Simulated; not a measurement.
# F6NaTl2, PBEsol: a self-consistent calculation at fixed positions

Program: an electronic-structure code (development build), plane waves with its own PAW datasets. The cell is a crystal's, with a point defect. It was generated, and needn't be a real material.

## Input

Lengths are in Å, energies in eV and positions fractional. Keys for the starting density, mixing and convergence are left out.

```yaml
crystal:
  lattice:
    - [-0.041756, 4.272828, 4.352093]
    - [4.369808, -0.052695, 4.363033]
    - [4.406759, 4.320719, -0.089646]
  atoms:
    - { symbol: F, position: [0.763904, 0.245331, 0.223829] }
    - { symbol: F, position: [0.239192, 0.751825, 0.234562] }
    - { symbol: F, position: [0.238826, 0.754367, 0.768248] }
    - { symbol: F, position: [0.758354, 0.220608, 0.771934] }
    - { symbol: F, position: [0.244341, 0.22778, 0.757037] }
    - { symbol: F, position: [0.767443, 0.775364, 0.22051] }
    - { symbol: Na, position: [0.486188, 0.505521, 0.491711] }
    - { symbol: Tl, position: [0.257706, 0.241281, 0.233297] }
    - { symbol: Tl, position: [0.758051, 0.732372, 0.758857] }
kpoints:
  mp_grid: { grid: [4, 4, 4], shift: [0.5, 0.0, 0.5] }
magnetization:
  spin_polarized: false
scf:
  occupations: { method: fermi_dirac, width: 0.035 }
  lower_state_search: "off"
hamiltonian:
  pseudopotentials: { kind: paw }
  xc: pbesol
basis:
  ecutwfc: 420
```

## Result

- Free energy: -28863.2130 eV per cell, -3207.0237 eV per atom (its zero depends on the PAW datasets)
- Energy extrapolated to zero smearing: -28863.1854 eV per cell
- Valence electrons: 77
- k-points at the start of the run: 32
- Spin: not polarised

Electrons near each atom are the smooth valence density's integral over a sphere (radii in Å: F 0.96, Na 1.40, Tl 1.40). The spheres may overlap, only waves up to 11 Å⁻¹ are summed, and the values aren't ionic charges.

| Atom | Electrons |
|---|---|
| F 1 | 6.49 |
| F 2 | 6.50 |
| F 3 | 6.49 |
| F 4 | 6.48 |
| F 5 | 6.50 |
| F 6 | 6.48 |
| Na 7 | 8.45 |
| Tl 8 | 10.84 |
| Tl 9 | 10.84 |

Long-wave Fourier components of the smooth valence density, as its integral over the cell times exp(-iG·r), in electrons:

| h k l | d, Å | Re | Im |
|---|---|---|---|
| 0 0 1 | 5.122 | -1.32 | -0.25 |
| 0 1 0 | 5.066 | -4.72 | 0.31 |
| 1 0 0 | 5.047 | -4.94 | -0.74 |
| 1 1 1 | 4.984 | -5.15 | -0.77 |
| 0 1 1 | 4.409 | 2.17 | -0.55 |
| 1 1 0 | 4.401 | 2.19 | 1.45 |
| 1 0 1 | 4.322 | 2.17 | 2.28 |
| 1 0 -1 | 3.143 | 10.4 | 1.03 |
| 0 1 -1 | 3.120 | 10.5 | -0.33 |
| 1 -1 0 | 3.089 | 9.88 | -0.38 |
| 1 2 1 | 3.087 | 10.0 | 3.88 |
| 1 1 2 | 3.084 | 10.1 | 2.21 |
| 2 1 1 | 3.049 | 9.92 | 0.74 |
| 1 1 -1 | 2.680 | -7.46 | 0.50 |

This state isn't known to be the ground state.
